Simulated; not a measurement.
# YPb3, a composed functional: a self-consistent calculation at fixed positions

Program: an electronic-structure code (development build), plane waves with its own PAW datasets. The cell is a known structure type with other elements put in, at an estimated volume. It was generated, and needn't be a real material.

## Input

Lengths are in Å, energies in eV and positions fractional. Keys for the starting density, mixing and convergence are left out.

```yaml
crystal:
  lattice:
    - [4.964091, 0.0, 0.0]
    - [0.0, 4.964091, 0.0]
    - [0.0, 0.0, 4.964091]
  atoms:
    - { symbol: "Y", position: [0.0, 0.0, 0.0] }
    - { symbol: Pb, position: [0.0, 0.5, 0.5] }
    - { symbol: Pb, position: [0.5, 0.0, 0.5] }
    - { symbol: Pb, position: [0.5, 0.5, 0.0] }
kpoints:
  mp_grid: { grid: [2, 2, 2], shift: [0, 0, 0] }
magnetization:
  spin_polarized: false
scf:
  occupations: { method: fermi_dirac }
hamiltonian:
  pseudopotentials: { kind: paw }
  xc:
    exchange: pbe
    correlation: pbe
    exx: { coeff: 0.192, omega: 0.203 }
basis:
  ecutwfc: 420
```

## Result

The hybrid ran on the mesh above. Its free energy and density were then corrected to a 4×4×4 mesh, by adding the change that a PBE run showed between the two meshes.

- Free energy: -39579.4021 eV per cell, -9894.8505 eV per atom (its zero depends on the PAW datasets)
- Valence electrons: 53
- k-points at the start of the run: 4
- Spin: not polarised

Electrons near each atom are the smooth valence density's integral over a sphere (radii in Å: Y 1.40, Pb 1.40). The spheres may overlap, only waves up to 11 Å⁻¹ are summed, and the values aren't ionic charges.

| Atom | Electrons |
|---|---|
| Y 1 | 8.71 |
| Pb 2 | 12.00 |
| Pb 3 | 12.00 |
| Pb 4 | 12.00 |

Long-wave Fourier components of the smooth valence density, as its integral over the cell times exp(-iG·r), in electrons:

| h k l | d, Å | Re | Im |
|---|---|---|---|
| 0 0 1 | 4.964 | -2.93 | 0.00 |
| 0 1 0 | 4.964 | -2.93 | 0.00 |
| 1 0 0 | 4.964 | -2.93 | 0.00 |
| 0 1 1 | 3.510 | -2.67 | 0.00 |
| 0 1 -1 | 3.510 | -2.67 | 0.00 |
| 1 0 1 | 3.510 | -2.67 | 0.00 |
| 1 0 -1 | 3.510 | -2.67 | 0.00 |
| 1 1 0 | 3.510 | -2.67 | 0.00 |
| 1 -1 0 | 3.510 | -2.67 | 0.00 |
| 1 1 1 | 2.866 | 26.2 | 0.00 |
| 1 1 -1 | 2.866 | 26.2 | 0.00 |
| 1 -1 1 | 2.866 | 26.2 | 0.00 |
| 1 -1 -1 | 2.866 | 26.2 | 0.00 |
| 0 0 2 | 2.482 | 21.9 | 0.00 |

This state isn't known to be the ground state.
